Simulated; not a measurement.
# SrNbO3, r2SCAN: a self-consistent calculation at fixed positions

Program: an electronic-structure code (development build), plane waves with its own PAW datasets. The cell is a known structure type with other elements put in, at an estimated volume. It was generated, and needn't be a real material.

## Input

Lengths are in Å, energies in eV and positions fractional. Keys for the starting density, mixing and convergence are left out.

```yaml
crystal:
  lattice:
    - [3.935175, 0.0, 0.0]
    - [0.0, 3.935175, 0.0]
    - [0.0, 0.0, 3.935175]
  atoms:
    - { symbol: Sr, position: [0.5, 0.5, 0.5] }
    - { symbol: Nb, position: [0.0, 0.0, 0.0] }
    - { symbol: O, position: [0.0, 0.0, 0.5] }
    - { symbol: O, position: [0.5, 0.0, 0.0] }
    - { symbol: O, position: [0.0, 0.5, 0.0] }
kpoints:
  mp_grid: { grid: [5, 5, 5], shift: [0.0, 0.0, 0.0] }
magnetization:
  spin_polarized: false
scf:
  occupations: { method: fermi_dirac }
  lower_state_search: "off"
hamiltonian:
  pseudopotentials: { kind: paw }
  xc: r2scan
basis:
  ecutwfc: 500
```

## Result

- Free energy: -9831.8676 eV per cell, -1966.3735 eV per atom (its zero depends on the PAW datasets)
- Energy extrapolated to zero smearing: -9831.8404 eV per cell
- Valence electrons: 41
- k-points at the start of the run: 10
- Spin: not polarised

Electrons near each atom are the smooth valence density's integral over a sphere (radii in Å: Sr 1.40, Nb 1.40, O 0.95). The spheres may overlap, only waves up to 11 Å⁻¹ are summed, and the values aren't ionic charges.

| Atom | Electrons |
|---|---|
| Sr 1 | 8.05 |
| Nb 2 | 12.42 |
| O 3 | 5.86 |
| O 4 | 5.86 |
| O 5 | 5.86 |

Long-wave Fourier components of the smooth valence density, as its integral over the cell times exp(-iG·r), in electrons:

| h k l | d, Å | Re | Im |
|---|---|---|---|
| 0 0 1 | 3.935 | 7.66 | 0.00 |
| 0 1 0 | 3.935 | 7.66 | 0.00 |
| 1 0 0 | 3.935 | 7.66 | 0.00 |
| 0 1 1 | 2.783 | 6.07 | 0.00 |
| 0 1 -1 | 2.783 | 6.07 | 0.00 |
| 1 0 1 | 2.783 | 6.07 | 0.00 |
| 1 0 -1 | 2.783 | 6.07 | 0.00 |
| 1 1 0 | 2.783 | 6.07 | 0.00 |
| 1 -1 0 | 2.783 | 6.07 | 0.00 |
| 1 1 1 | 2.272 | -9.17 | 0.00 |
| 1 1 -1 | 2.272 | -9.17 | 0.00 |
| 1 -1 1 | 2.272 | -9.17 | 0.00 |
| 1 -1 -1 | 2.272 | -9.17 | 0.00 |
| 0 0 2 | 1.968 | 14.8 | 0.00 |

This state isn't known to be the ground state.
